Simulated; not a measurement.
# Ga2SiMn3Dy3, PBE: a self-consistent calculation at fixed positions

Program: an electronic-structure code (development build), plane waves with its own PAW datasets. The cell is strained, with displaced atoms. It was generated, and needn't be a real material.

## Input

Lengths are in Å, energies in eV and positions fractional. Keys for the starting density, mixing and convergence are left out.

```yaml
crystal:
  lattice:
    - [7.204864, 0.353074, 0.112074]
    - [-3.296661, 5.966943, 0.078124]
    - [0.068422, 0.094577, 4.212951]
  atoms:
    - { symbol: Ga, position: [0.331442, 0.668486, 0.006235] }
    - { symbol: Ga, position: [0.667526, 0.332831, 0.005539] }
    - { symbol: Si, position: [0.99258, 6.2e-05, 0.500131] }
    - { symbol: Mn, position: [0.253602, 0.996704, 0.005056] }
    - { symbol: Mn, position: [0.747318, 0.747308, 0.006374] }
    - { symbol: Mn, position: [0.005841, 0.276469, 0.990793] }
    - { symbol: Dy, position: [0.568385, 0.008285, 0.491411] }
    - { symbol: Dy, position: [0.435508, 0.439281, 0.502552] }
    - { symbol: Dy, position: [0.005695, 0.560219, 0.494581] }
kpoints:
  mp_grid: { grid: [3, 3, 4], shift: [0.0, 0.0, 0.0] }
magnetization:
  spin_polarized: false
scf:
  occupations: { method: fermi_dirac }
  lower_state_search: "off"
hamiltonian:
  pseudopotentials: { kind: paw }
  xc: pbe
basis:
  ecutwfc: 420
```

## Result

- Free energy: -51702.3229 eV per cell, -5744.7025 eV per atom (its zero depends on the PAW datasets)
- Energy extrapolated to zero smearing: -51701.0846 eV per cell
- Valence electrons: 135
- k-points at the start of the run: 19
- Spin: not polarised

Electrons near each atom are the smooth valence density's integral over a sphere (radii in Å: Ga 1.40, Si 1.40, Mn 1.40, Dy 1.40). The spheres may overlap, only waves up to 11 Å⁻¹ are summed, and the values aren't ionic charges.

| Atom | Electrons |
|---|---|
| Ga 1 | 12.22 |
| Ga 2 | 12.20 |
| Si 3 | 3.06 |
| Mn 4 | 14.16 |
| Mn 5 | 14.15 |
| Mn 6 | 14.25 |
| Dy 7 | 17.92 |
| Dy 8 | 17.90 |
| Dy 9 | 17.94 |

Long-wave Fourier components of the smooth valence density, as its integral over the cell times exp(-iG·r), in electrons:

| h k l | d, Å | Re | Im |
|---|---|---|---|
| 1 0 0 | 6.471 | -10.1 | -0.64 |
| 0 1 0 | 6.117 | -12.6 | -0.45 |
| 1 -1 0 | 5.942 | -13.1 | 0.94 |
| 0 0 1 | 4.209 | 9.90 | -2.08 |
| 1 1 0 | 3.704 | -7.92 | -0.71 |
| 1 0 1 | 3.608 | 11.7 | 0.72 |
| 2 -1 0 | 3.588 | -7.84 | 3.66 |
| 0 1 1 | 3.537 | 11.3 | 0.58 |
| 1 0 -1 | 3.453 | 10.6 | -1.37 |
| 1 -1 1 | 3.440 | 8.87 | 0.21 |
| 1 -1 -1 | 3.429 | 10.6 | -2.23 |
| 1 -2 0 | 3.406 | -6.39 | -7.05 |
| 0 1 -1 | 3.401 | 8.49 | 1.79 |
| 2 0 0 | 3.236 | 11.8 | -2.01 |

This state isn't known to be the ground state.
